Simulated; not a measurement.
# TaCs2S6, a composed functional: a self-consistent calculation at fixed positions

Program: an electronic-structure code (development build), plane waves with its own PAW datasets. The cell is a known structure type with other elements put in, at an estimated volume. It was generated, and needn't be a real material.

## Input

Lengths are in Å, energies in eV and positions fractional. Keys for the starting density, mixing and convergence are left out.

```yaml
crystal:
  lattice:
    - [6.876347, 0.0, 0.0]
    - [-3.438173, 5.955096, 0.0]
    - [0.0, 0.0, 5.538265]
  atoms:
    - { symbol: Ta, position: [0.0, 0.0, 0.0] }
    - { symbol: Cs, position: [0.6667, 0.3333, 0.3072] }
    - { symbol: Cs, position: [0.3333, 0.6667, 0.6928] }
    - { symbol: S, position: [0.144, 0.856, 0.2083] }
    - { symbol: S, position: [0.144, 0.288, 0.2083] }
    - { symbol: S, position: [0.712, 0.856, 0.2083] }
    - { symbol: S, position: [0.856, 0.144, 0.7917] }
    - { symbol: S, position: [0.288, 0.144, 0.7917] }
    - { symbol: S, position: [0.856, 0.712, 0.7917] }
kpoints:
  mp_grid: { grid: [3, 3, 3], shift: [0.0, 0.0, 0.5] }
magnetization:
  spin_polarized: false
scf:
  occupations: { method: fermi_dirac }
  lower_state_search: "off"
hamiltonian:
  pseudopotentials: { kind: paw }
  xc: { exchange: r2scan, correlation: pbesol }
basis:
  ecutwfc: 500
```

## Result

- Free energy: -26796.4363 eV per cell, -2977.3818 eV per atom (its zero depends on the PAW datasets)
- Energy extrapolated to zero smearing: -26796.2160 eV per cell
- Valence electrons: 67
- k-points at the start of the run: 10
- Spin: not polarised

Electrons near each atom are the smooth valence density's integral over a sphere (radii in Å: Ta 1.40, Cs 1.40, S 1.32). The spheres may overlap, only waves up to 11 Å⁻¹ are summed, and the values aren't ionic charges.

| Atom | Electrons |
|---|---|
| Ta 1 | 13.46 |
| Cs 2 | 6.71 |
| Cs 3 | 6.71 |
| S 4 | 5.57 |
| S 5 | 5.57 |
| S 6 | 5.57 |
| S 7 | 5.57 |
| S 8 | 5.57 |
| S 9 | 5.57 |

Long-wave Fourier components of the smooth valence density, as its integral over the cell times exp(-iG·r), in electrons:

| h k l | d, Å | Re | Im |
|---|---|---|---|
| 0 1 0 | 5.955 | 13.9 | 0.00 |
| 1 0 0 | 5.955 | 13.9 | 0.00 |
| 1 -1 0 | 5.955 | 13.9 | 0.00 |
| 0 0 1 | 5.538 | 13.3 | 0.00 |
| 0 1 1 | 4.056 | 9.20 | 0.00 |
| 0 1 -1 | 4.056 | 15.6 | 0.00 |
| 1 0 1 | 4.056 | 15.6 | 0.00 |
| 1 0 -1 | 4.056 | 9.20 | 0.00 |
| 1 -1 1 | 4.056 | 9.20 | 0.00 |
| 1 -1 -1 | 4.056 | 15.6 | 0.00 |
| 1 1 0 | 3.438 | 10.0 | 0.00 |
| 1 -2 0 | 3.438 | 10.0 | 0.00 |
| 2 -1 0 | 3.438 | 10.0 | 0.00 |
| 0 2 0 | 2.978 | -3.34 | 0.00 |

This state isn't known to be the ground state.
